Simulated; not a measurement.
# O2Gd2Se, PBE: a self-consistent calculation at fixed positions

Program: an electronic-structure code (development build), plane waves with its own PAW datasets. The cell is a known structure type with other elements put in, then strained and with its atoms displaced. It was generated, and needn't be a real material.

## Input

Lengths are in Å, energies in eV and positions fractional. Keys for the starting density, mixing and convergence are left out.

```yaml
crystal:
  lattice:
    - [3.850243, 8.7e-05, 0.004731]
    - [-1.925046, 3.393817, -0.017937]
    - [0.008408, -0.031957, 6.926371]
  atoms:
    - { symbol: O, position: [0.326091, 0.659331, 0.619119] }
    - { symbol: O, position: [0.67072, 0.349713, 0.391662] }
    - { symbol: Gd, position: [0.33418, 0.667314, 0.28976] }
    - { symbol: Gd, position: [0.684402, 0.324424, 0.720584] }
    - { symbol: Se, position: [0.002033, 0.004383, 0.991152] }
kpoints:
  mp_grid: { grid: [5, 5, 3], shift: [0.0, 0.0, 0.0] }
magnetization:
  spin_polarized: false
scf:
  occupations: { method: fermi_dirac }
  lower_state_search: "off"
hamiltonian:
  pseudopotentials: { kind: paw }
  xc: pbe
basis:
  ecutwfc: 420
```

## Result

- Free energy: -25263.5035 eV per cell, -5052.7007 eV per atom (its zero depends on the PAW datasets)
- Energy extrapolated to zero smearing: -25262.7433 eV per cell
- Valence electrons: 64
- k-points at the start of the run: 38
- Spin: not polarised

Electrons near each atom are the smooth valence density's integral over a sphere (radii in Å: O 0.95, Gd 1.40, Se 1.40). The spheres may overlap, only waves up to 11 Å⁻¹ are summed, and the values aren't ionic charges.

| Atom | Electrons |
|---|---|
| O 1 | 5.65 |
| O 2 | 5.65 |
| Gd 3 | 15.88 |
| Gd 4 | 15.91 |
| Se 5 | 15.13 |

Long-wave Fourier components of the smooth valence density, as its integral over the cell times exp(-iG·r), in electrons:

| h k l | d, Å | Re | Im |
|---|---|---|---|
| 0 0 1 | 6.926 | -0.73 | 1.35 |
| 0 0 2 | 3.463 | -8.01 | 2.62 |
| 0 1 0 | 3.394 | -4.72 | -0.46 |
| 1 0 0 | 3.349 | -3.27 | 0.41 |
| 1 -1 0 | 3.349 | -5.89 | 1.09 |
| 0 1 -1 | 3.059 | 3.79 | -1.83 |
| 0 1 1 | 3.037 | 30.4 | 0.24 |
| 1 -1 1 | 3.023 | 28.3 | -1.51 |
| 1 0 -1 | 3.018 | 29.4 | -1.37 |
| 1 0 1 | 3.012 | 3.24 | 1.76 |
| 1 -1 -1 | 3.007 | 5.13 | 0.91 |
| 0 1 -2 | 2.435 | 16.0 | -0.32 |
| 1 -1 2 | 2.415 | 18.2 | 0.55 |
| 0 1 2 | 2.413 | 15.8 | 0.19 |

This state isn't known to be the ground state.
